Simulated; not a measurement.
# Pd8Ga4, r2SCAN: a self-consistent calculation at fixed positions

Program: an electronic-structure code (development build), plane waves with its own PAW datasets. The cell is disordered. It was generated, and needn't be a real material.

## Input

Lengths are in Å, energies in eV and positions fractional. Keys for the starting density, mixing and convergence are left out.

```yaml
crystal:
  lattice:
    - [5.946086, -0.216529, 0.035104]
    - [0.236723, 6.692353, 0.818813]
    - [1.26264, -0.243384, 4.824899]
  atoms:
    - { symbol: Pd, position: [0.144346, 0.904108, 0.673019] }
    - { symbol: Pd, position: [0.627007, 0.792703, 0.310267] }
    - { symbol: Pd, position: [0.335037, 0.966996, 0.068497] }
    - { symbol: Pd, position: [0.808537, 0.446855, 0.389058] }
    - { symbol: Pd, position: [0.447109, 0.330348, 0.113316] }
    - { symbol: Pd, position: [0.829744, 0.594988, 0.886064] }
    - { symbol: Pd, position: [0.482935, 0.180985, 0.591869] }
    - { symbol: Pd, position: [0.20554, 0.623677, 0.335451] }
    - { symbol: Ga, position: [0.440781, 0.620307, 0.776826] }
    - { symbol: Ga, position: [0.717151, 0.919988, 0.732048] }
    - { symbol: Ga, position: [0.964028, 0.103615, 0.335928] }
    - { symbol: Ga, position: [0.14564, 0.361773, 0.828848] }
kpoints:
  mp_grid: { grid: [3, 3, 4], shift: [0.5, 0.0, 0.5] }
magnetization:
  spin_polarized: false
scf:
  occupations: { method: fermi_dirac, width: 0.1211 }
  lower_state_search: "off"
hamiltonian:
  pseudopotentials: { kind: paw }
  xc: r2scan
basis:
  ecutwfc: 500
```

## Result

- Free energy: -71048.4242 eV per cell, -5920.7020 eV per atom (its zero depends on the PAW datasets)
- Energy extrapolated to zero smearing: -71048.2752 eV per cell
- Valence electrons: 196
- k-points at the start of the run: 18
- Spin: not polarised

Electrons near each atom are the smooth valence density's integral over a sphere (radii in Å: Pd 1.40, Ga 1.40). The spheres may overlap, only waves up to 11 Å⁻¹ are summed, and the values aren't ionic charges.

| Atom | Electrons |
|---|---|
| Pd 1 | 17.47 |
| Pd 2 | 17.43 |
| Pd 3 | 17.57 |
| Pd 4 | 17.43 |
| Pd 5 | 17.45 |
| Pd 6 | 17.54 |
| Pd 7 | 17.54 |
| Pd 8 | 17.36 |
| Ga 9 | 12.35 |
| Ga 10 | 12.57 |
| Ga 11 | 12.13 |
| Ga 12 | 12.17 |

Long-wave Fourier components of the smooth valence density, as the integral over the cell of the density times exp(-iG·r), in electrons:

| h k l | d, Å | Re | Im |
|---|---|---|---|
| 0 1 0 | 6.724 | -4.36 | 12.2 |
| 1 0 0 | 5.744 | -17.3 | -7.63 |
| 0 0 1 | 4.806 | -7.81 | 0.76 |
| 1 -1 0 | 4.414 | 0.68 | -16.2 |
| 1 1 0 | 4.322 | -12.9 | -6.46 |
| 1 0 1 | 4.276 | -6.30 | -8.74 |
| 0 1 1 | 4.068 | -12.0 | 6.67 |
| 0 1 -1 | 3.769 | -3.05 | -6.72 |
| 1 1 1 | 3.703 | -24.8 | -14.6 |
| 1 -1 1 | 3.520 | 18.0 | 1.62 |
| 0 2 0 | 3.362 | 11.8 | 6.65 |
| 1 0 -1 | 3.288 | -11.8 | -14.4 |
| 1 -1 -1 | 3.035 | 4.73 | -15.1 |
| 1 -2 0 | 2.929 | 22.0 | 3.78 |

This state isn't known to be the ground state.
